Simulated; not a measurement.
# Se4Cm2, PBE: a self-consistent calculation at fixed positions

Program: an electronic-structure code (development build), plane waves with its own PAW datasets. The cell is strained, with displaced atoms. It was generated, and needn't be a real material.

## Input

Lengths are in Å, energies in eV and positions fractional. Keys for the starting density, mixing and convergence are left out.

```yaml
crystal:
  lattice:
    - [4.051576, 0.014098, 8.9e-05]
    - [0.014098, 4.024575, 0.038669]
    - [0.000181, 0.079009, 8.399809]
  atoms:
    - { symbol: Se, position: [0.057556, 0.988304, 0.984133] }
    - { symbol: Se, position: [0.363865, 0.541529, 0.987428] }
    - { symbol: Se, position: [0.512067, 0.043386, 0.649286] }
    - { symbol: Se, position: [0.99279, 0.518729, 0.327995] }
    - { symbol: Cm, position: [0.543509, 0.981334, 0.3005] }
    - { symbol: Cm, position: [0.875674, 0.505688, 0.748105] }
kpoints:
  mp_grid: { grid: [5, 5, 2], shift: [0.0, 0.0, 0.5] }
magnetization:
  spin_polarized: false
scf:
  occupations: { method: fermi_dirac }
  lower_state_search: "off"
hamiltonian:
  pseudopotentials: { kind: paw }
  xc: pbe
basis:
  ecutwfc: 420
```

## Result

- Free energy: -54262.0897 eV per cell, -9043.6816 eV per atom (its zero depends on the PAW datasets)
- Energy extrapolated to zero smearing: -54261.4726 eV per cell
- Valence electrons: 100
- k-points at the start of the run: 25
- Spin: not polarised

Electrons near each atom are the smooth valence density's integral over a sphere (radii in Å: Se 1.40, Cm 1.40). The spheres may overlap, only waves up to 11 Å⁻¹ are summed, and the values aren't ionic charges.

| Atom | Electrons |
|---|---|
| Se 1 | 15.30 |
| Se 2 | 15.32 |
| Se 3 | 15.21 |
| Se 4 | 15.16 |
| Cm 5 | 15.53 |
| Cm 6 | 15.66 |

Long-wave Fourier components of the smooth valence density, as its integral over the cell times exp(-iG·r), in electrons:

| h k l | d, Å | Re | Im |
|---|---|---|---|
| 0 0 1 | 8.399 | 8.67 | 2.38 |
| 0 0 2 | 4.199 | -8.68 | 10.3 |
| 1 0 0 | 4.051 | 0.47 | -0.37 |
| 0 1 0 | 4.024 | -0.09 | 4.16 |
| 0 1 1 | 3.656 | 0.13 | 3.05 |
| 1 0 -1 | 3.649 | 12.5 | -13.7 |
| 1 0 1 | 3.649 | 3.94 | -16.8 |
| 0 1 -1 | 3.602 | -8.76 | 6.56 |
| 0 1 2 | 2.933 | -0.13 | -10.1 |
| 1 0 -2 | 2.916 | -0.30 | -35.3 |
| 1 0 2 | 2.916 | 1.78 | -6.33 |
| 0 1 -2 | 2.878 | 9.91 | 14.9 |
| 1 1 0 | 2.865 | -17.4 | 2.50 |
| 1 -1 0 | 2.845 | -21.1 | -1.90 |

This state isn't known to be the ground state.
